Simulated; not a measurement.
# Ir2O6, PBE with spin-orbit coupling: a self-consistent calculation at fixed positions

Program: an electronic-structure code (development build), plane waves with its own PAW datasets. The cell is a known structure type with other elements put in, at an estimated volume. It was generated, and needn't be a real material.

## Input

Lengths are in Å, energies in eV and positions fractional. Keys for the starting density, mixing and convergence are left out.

```yaml
crystal:
  lattice:
    - [4.215273, 0.0, 0.0]
    - [0.0, 4.215273, 0.0]
    - [0.0, 0.0, 4.215273]
  atoms:
    - { symbol: Ir, position: [0.0, 0.0, 0.0] }
    - { symbol: Ir, position: [0.5, 0.5, 0.5] }
    - { symbol: O, position: [0.25, 0.0, 0.5] }
    - { symbol: O, position: [0.5, 0.75, 0.0] }
    - { symbol: O, position: [0.75, 0.0, 0.5] }
    - { symbol: O, position: [0.5, 0.25, 0.0] }
    - { symbol: O, position: [0.0, 0.5, 0.75] }
    - { symbol: O, position: [0.0, 0.5, 0.25] }
kpoints:
  mp_grid: { grid: [4, 4, 4], shift: [0.5, 0.5, 0.5] }
magnetization:
  noncollinear: true
  spin_orbit: true
scf:
  occupations: { method: fermi_dirac }
hamiltonian:
  pseudopotentials: { kind: paw_fr }
  xc: pbe
basis:
  ecutwfc: 420
```

## Result

- Free energy: -27317.6885 eV per cell, -3414.7111 eV per atom (its zero depends on the PAW datasets)
- Energy extrapolated to zero smearing: -27317.5817 eV per cell
- Valence electrons: 70
- k-points at the start of the run: 4
- Spin: spinor wavefunctions, with every site's spin moment under 0.01 μB

Electrons near each atom are the smooth valence density's integral over a sphere (radii in Å: Ir 1.40, O 0.95). The spheres may overlap, only waves up to 11 Å⁻¹ are summed, and the values aren't ionic charges.

| Atom | Electrons |
|---|---|
| Ir 1 | 15.36 |
| Ir 2 | 15.36 |
| O 3 | 5.41 |
| O 4 | 5.41 |
| O 5 | 5.41 |
| O 6 | 5.41 |
| O 7 | 5.41 |
| O 8 | 5.41 |

Long-wave Fourier components of the smooth valence density, as its integral over the cell times exp(-iG·r), in electrons:

| h k l | d, Å | Re | Im |
|---|---|---|---|
| 0 1 1 | 2.981 | 10.7 | 0.00 |
| 0 1 -1 | 2.981 | 10.7 | 0.00 |
| 1 0 1 | 2.981 | 10.7 | 0.00 |
| 1 0 -1 | 2.981 | 10.7 | 0.00 |
| 1 1 0 | 2.981 | 10.7 | 0.00 |
| 1 -1 0 | 2.981 | 10.7 | 0.00 |
| 0 0 2 | 2.108 | 18.6 | 0.00 |
| 0 2 0 | 2.108 | 18.6 | 0.00 |
| 2 0 0 | 2.108 | 18.6 | 0.00 |
| 0 1 2 | 1.885 | 10.8 | 0.00 |
| 0 1 -2 | 1.885 | 10.8 | 0.00 |
| 0 2 1 | 1.885 | -10.8 | 0.00 |
| 0 2 -1 | 1.885 | -10.8 | 0.00 |
| 1 0 2 | 1.885 | -10.8 | 0.00 |

This state isn't known to be the ground state.
